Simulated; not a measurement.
# C4N2OH4, a composed functional: a self-consistent calculation at fixed positions

Program: an electronic-structure code (development build), plane waves with its own PAW datasets. The system is an isolated atom, molecule or cluster in a periodic box.

## Input

Lengths are in Å, energies in eV and positions fractional. Keys for the starting density, mixing and convergence are left out.

```yaml
crystal:
  lattice:
    - [8.005545, 0.0, 0.0]
    - [0.0, 10.990728, 0.0]
    - [0.0, 0.0, 12.297938]
  atoms:
    - { symbol: C, position: [0.530392818, 0.491356521, 0.562215741] }
    - { symbol: C, position: [0.524769407, 0.425599949, 0.464876263] }
    - { symbol: C, position: [0.534112235, 0.49333641, 0.366512851] }
    - { symbol: "N", position: [0.536650073, 0.61379216, 0.370967442] }
    - { symbol: "N", position: [0.545218594, 0.672748361, 0.46113545] }
    - { symbol: C, position: [0.539922854, 0.621924721, 0.558391339] }
    - { symbol: O, position: [0.529489266, 0.433493932, 0.664189371] }
    - { symbol: H, position: [0.510493645, 0.326173027, 0.469792126] }
    - { symbol: H, position: [0.52172421, 0.445237617, 0.29150244] }
    - { symbol: H, position: [0.552200519, 0.673826973, 0.633019927] }
    - { symbol: H, position: [0.447799481, 0.475229703, 0.70849756] }
kpoints:
  mp_grid: { grid: [1, 1, 1], shift: [0.0, 0.0, 0.0] }
magnetization:
  spin_polarized: false
scf:
  occupations: { method: fixed }
  lower_state_search: "off"
hamiltonian:
  pseudopotentials: { kind: paw }
  xc: { exchange: rpbe, correlation: none }
basis:
  ecutwfc: 420
```

## Result

- Free energy: -2365.7114 eV per cell, -215.0647 eV per atom (its zero depends on the PAW datasets)
- Valence electrons: 36
- k-points at the start of the run: 1
- Spin: not polarised

Electrons near each atom are the smooth valence density's integral over a sphere (radii in Å: C 1.06, N 1.02, O 0.95, H 0.66). The spheres may overlap, only waves up to 11 Å⁻¹ are summed, and the values aren't ionic charges.

| Atom | Electrons |
|---|---|
| C 1 | 4.78 |
| C 2 | 4.62 |
| C 3 | 4.82 |
| N 4 | 5.62 |
| N 5 | 5.62 |
| C 6 | 4.81 |
| O 7 | 5.94 |
| H 8 | 0.86 |
| H 9 | 0.91 |
| H 10 | 0.88 |
| H 11 | 1.05 |

Long-wave Fourier components of the smooth valence density, as its integral over the cell times exp(-iG·r), in electrons:

| h k l | d, Å | Re | Im |
|---|---|---|---|
| 0 0 1 | 12.298 | -26.7 | -0.15 |
| 0 1 0 | 10.991 | -27.6 | 5.31 |
| 0 1 1 | 8.195 | 23.2 | -5.65 |
| 0 1 -1 | 8.195 | 16.6 | -4.68 |
| 1 0 0 | 8.005 | -32.7 | 6.74 |
| 1 0 1 | 6.709 | 24.6 | -5.15 |
| 1 0 -1 | 6.709 | 23.8 | -5.27 |
| 1 1 0 | 6.471 | 23.2 | -9.58 |
| 1 -1 0 | 6.471 | 27.0 | -0.29 |
| 0 0 2 | 6.149 | 8.13 | 1.43 |
| 1 1 1 | 5.727 | -19.7 | 9.42 |
| 1 1 -1 | 5.727 | -13.1 | 7.14 |
| 1 -1 1 | 5.727 | -17.0 | -0.95 |
| 1 -1 -1 | 5.727 | -22.6 | -0.74 |

This state isn't known to be the ground state.
